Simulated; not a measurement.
# Ta2Er2O8, r2SCAN: a self-consistent calculation at fixed positions

Program: an electronic-structure code (development build), plane waves with its own PAW datasets. The cell is strained, with displaced atoms. It was generated, and needn't be a real material.

## Input

Lengths are in Å, energies in eV and positions fractional. Keys for the starting density, mixing and convergence are left out.

```yaml
crystal:
  lattice:
    - [5.379718, -0.014358, -0.005342]
    - [-0.014773, 5.553201, 0.007077]
    - [-0.587198, 0.008146, 5.175743]
  atoms:
    - { symbol: Ta, position: [0.250957, 0.305043, 0.0022] }
    - { symbol: Ta, position: [0.75647, 0.699513, 0.005122] }
    - { symbol: Er, position: [0.250205, 0.769083, 0.498742] }
    - { symbol: Er, position: [0.7495, 0.233517, 0.503042] }
    - { symbol: O, position: [0.486971, 0.434592, 0.264347] }
    - { symbol: O, position: [0.002112, 0.437726, 0.73071] }
    - { symbol: O, position: [0.503827, 0.56262, 0.733854] }
    - { symbol: O, position: [0.993637, 0.56696, 0.265327] }
    - { symbol: O, position: [0.10701, 0.084782, 0.246949] }
    - { symbol: O, position: [0.406468, 0.079427, 0.748284] }
    - { symbol: O, position: [0.900927, 0.92175, 0.74553] }
    - { symbol: O, position: [0.585468, 0.915314, 0.248014] }
kpoints:
  mp_grid: { grid: [4, 3, 4], shift: [0.5, 0.5, 0.5] }
magnetization:
  spin_polarized: false
scf:
  occupations: { method: fermi_dirac }
  lower_state_search: standard
hamiltonian:
  pseudopotentials: { kind: paw }
  xc: r2scan
basis:
  ecutwfc: 500
```

## Result

- Free energy: -48645.6317 eV per cell, -4053.8026 eV per atom (its zero depends on the PAW datasets)
- Energy extrapolated to zero smearing: -48645.2401 eV per cell
- Valence electrons: 118
- k-points at the start of the run: 24
- Spin: not polarised

Electrons near each atom are the smooth valence density's integral over a sphere (radii in Å: Ta 1.40, Er 1.40, O 0.95). The spheres may overlap, only waves up to 11 Å⁻¹ are summed, and the values aren't ionic charges.

| Atom | Electrons |
|---|---|
| Ta 1 | 11.44 |
| Ta 2 | 11.35 |
| Er 3 | 20.13 |
| Er 4 | 20.12 |
| O 5 | 5.83 |
| O 6 | 5.81 |
| O 7 | 5.79 |
| O 8 | 5.84 |
| O 9 | 5.71 |
| O 10 | 5.67 |
| O 11 | 5.69 |
| O 12 | 5.68 |

Long-wave Fourier components of the smooth valence density, as its integral over the cell times exp(-iG·r), in electrons:

| h k l | d, Å | Re | Im |
|---|---|---|---|
| 0 1 0 | 5.553 | -3.21 | 0.08 |
| 1 0 0 | 5.345 | -0.30 | -0.66 |
| 0 0 1 | 5.175 | -19.9 | -0.21 |
| 1 0 -1 | 3.949 | 1.47 | -0.36 |
| 1 -1 0 | 3.861 | -12.0 | -0.58 |
| 1 1 0 | 3.841 | 10.9 | 0.07 |
| 0 1 1 | 3.791 | -6.21 | 0.29 |
| 0 1 -1 | 3.781 | -7.48 | -0.18 |
| 1 0 1 | 3.523 | -1.09 | 0.17 |
| 1 -1 -1 | 3.227 | 43.2 | 0.74 |
| 1 1 -1 | 3.210 | -42.1 | -0.51 |
| 1 -1 1 | 2.977 | 40.3 | -0.36 |
| 1 1 1 | 2.973 | -41.0 | 1.47 |
| 0 2 0 | 2.777 | -15.3 | 0.59 |

This state isn't known to be the ground state.
